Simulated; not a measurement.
# F24Cd4Pt4, a composed functional: a self-consistent calculation at fixed positions

Program: an electronic-structure code (development build), plane waves with its own PAW datasets. The cell is strained, with displaced atoms. It was generated, and needn't be a real material.

## Input

Lengths are in Å, energies in eV and positions fractional. Keys for the starting density, mixing and convergence are left out.

```yaml
crystal:
  lattice:
    - [7.694663, 1.47551, 4.882193]
    - [-2.57776, 7.414666, -4.873169]
    - [-2.567816, 1.492065, 4.881788]
  atoms:
    - { symbol: F, position: [0.126255, 0.042731, 0.701827] }
    - { symbol: F, position: [0.119243, 0.544795, 0.20856] }
    - { symbol: F, position: [0.626053, 0.043052, 0.212687] }
    - { symbol: F, position: [0.623085, 0.540347, 0.696278] }
    - { symbol: F, position: [0.458861, 0.191102, 0.520219] }
    - { symbol: F, position: [0.457128, 0.686369, 0.01581] }
    - { symbol: F, position: [0.957827, 0.189905, 0.02256] }
    - { symbol: F, position: [0.95983, 0.690946, 0.515321] }
    - { symbol: F, position: [0.3097, 0.374365, 0.854937] }
    - { symbol: F, position: [0.310307, 0.875722, 0.350516] }
    - { symbol: F, position: [0.812846, 0.379331, 0.349546] }
    - { symbol: F, position: [0.809345, 0.876276, 0.852791] }
    - { symbol: F, position: [0.375514, 0.456636, 0.296432] }
    - { symbol: F, position: [0.379996, 0.958916, 0.791888] }
    - { symbol: F, position: [0.879425, 0.458623, 0.801049] }
    - { symbol: F, position: [0.878413, 0.958689, 0.301134] }
    - { symbol: F, position: [0.043142, 0.310038, 0.484271] }
    - { symbol: F, position: [0.043426, 0.816036, 0.985477] }
    - { symbol: F, position: [0.541111, 0.310358, 0.988922] }
    - { symbol: F, position: [0.540711, 0.811128, 0.483695] }
    - { symbol: F, position: [0.18742, 0.124921, 0.147871] }
    - { symbol: F, position: [0.188701, 0.62227, 0.644275] }
    - { symbol: F, position: [0.690808, 0.122638, 0.642933] }
    - { symbol: F, position: [0.686476, 0.627678, 0.149348] }
    - { symbol: Cd, position: [0.25141, 0.248515, 0.500718] }
    - { symbol: Cd, position: [0.251203, 0.750254, 0.995724] }
    - { symbol: Cd, position: [0.749481, 0.248317, 0.003338] }
    - { symbol: Cd, position: [0.750764, 0.752031, 0.500275] }
    - { symbol: Pt, position: [0.999069, 0.002278, 0.002818] }
    - { symbol: Pt, position: [0.999586, 0.500648, 0.506685] }
    - { symbol: Pt, position: [0.498245, 0.00169, 0.501913] }
    - { symbol: Pt, position: [0.503257, 0.499294, 0.99367] }
kpoints:
  mp_grid: { grid: [2, 2, 3], shift: [0.5, 0.5, 0.0] }
magnetization:
  spin_polarized: false
scf:
  occupations: { method: fermi_dirac }
  lower_state_search: "off"
hamiltonian:
  pseudopotentials: { kind: paw }
  xc: { exchange: { slater: 0.25, rpbe: 0.75 }, correlation: lda }
basis:
  ecutwfc: 420
```

## Result

- Free energy: -102703.5101 eV per cell, -3209.4847 eV per atom (its zero depends on the PAW datasets)
- Energy extrapolated to zero smearing: -102703.5101 eV per cell
- Valence electrons: 320
- k-points at the start of the run: 6
- Spin: not polarised

Electrons near each atom are the smooth valence density's integral over a sphere (radii in Å: F 0.96, Cd 1.40, Pt 1.40). The spheres may overlap, only waves up to 11 Å⁻¹ are summed, and the values aren't ionic charges.

| Atom | Electrons |
|---|---|
| F 1 | 6.73 |
| F 2 | 6.75 |
| F 3 | 6.77 |
| F 4 | 6.75 |
| F 5 | 6.76 |
| F 6 | 6.75 |
| F 7 | 6.76 |
| F 8 | 6.74 |
| F 9 | 6.74 |
| F 10 | 6.75 |
| F 11 | 6.75 |
| F 12 | 6.74 |
| F 13 | 6.72 |
| F 14 | 6.78 |
| F 15 | 6.76 |
| F 16 | 6.75 |
| F 17 | 6.74 |
| F 18 | 6.75 |
| F 19 | 6.76 |
| F 20 | 6.74 |
| F 21 | 6.76 |
| F 22 | 6.77 |
| F 23 | 6.74 |
| F 24 | 6.76 |
| Cd 25 | 18.62 |
| Cd 26 | 18.58 |
| Cd 27 | 18.59 |
| Cd 28 | 18.61 |
| Pt 29 | 17.77 |
| Pt 30 | 17.82 |
| Pt 31 | 17.87 |
| Pt 32 | 17.74 |

Long-wave Fourier components of the smooth valence density, as the integral over the cell of the density times exp(-iG·r), in electrons:

| h k l | d, Å | Re | Im |
|---|---|---|---|
| 0 1 0 | 8.509 | 0.79 | -0.59 |
| 1 0 0 | 8.498 | 0.01 | 0.05 |
| 1 -1 0 | 7.604 | 0.26 | -0.14 |
| 0 0 1 | 5.657 | -1.20 | 0.28 |
| 1 1 0 | 5.129 | -0.16 | 0.19 |
| 1 0 1 | 4.896 | 1.42 | -0.61 |
| 0 1 -1 | 4.886 | 0.20 | 0.45 |
| 1 -1 1 | 4.880 | 24.9 | 0.20 |
| 0 1 1 | 4.553 | -1.21 | -1.38 |
| 1 -2 0 | 4.547 | 0.86 | 0.90 |
| 2 -1 0 | 4.542 | -1.29 | 0.91 |
| 1 0 -1 | 4.542 | -1.05 | 1.27 |
| 1 -1 -1 | 4.260 | -1.67 | 0.94 |
| 0 2 0 | 4.255 | -2.47 | -0.73 |

This state isn't known to be the ground state.
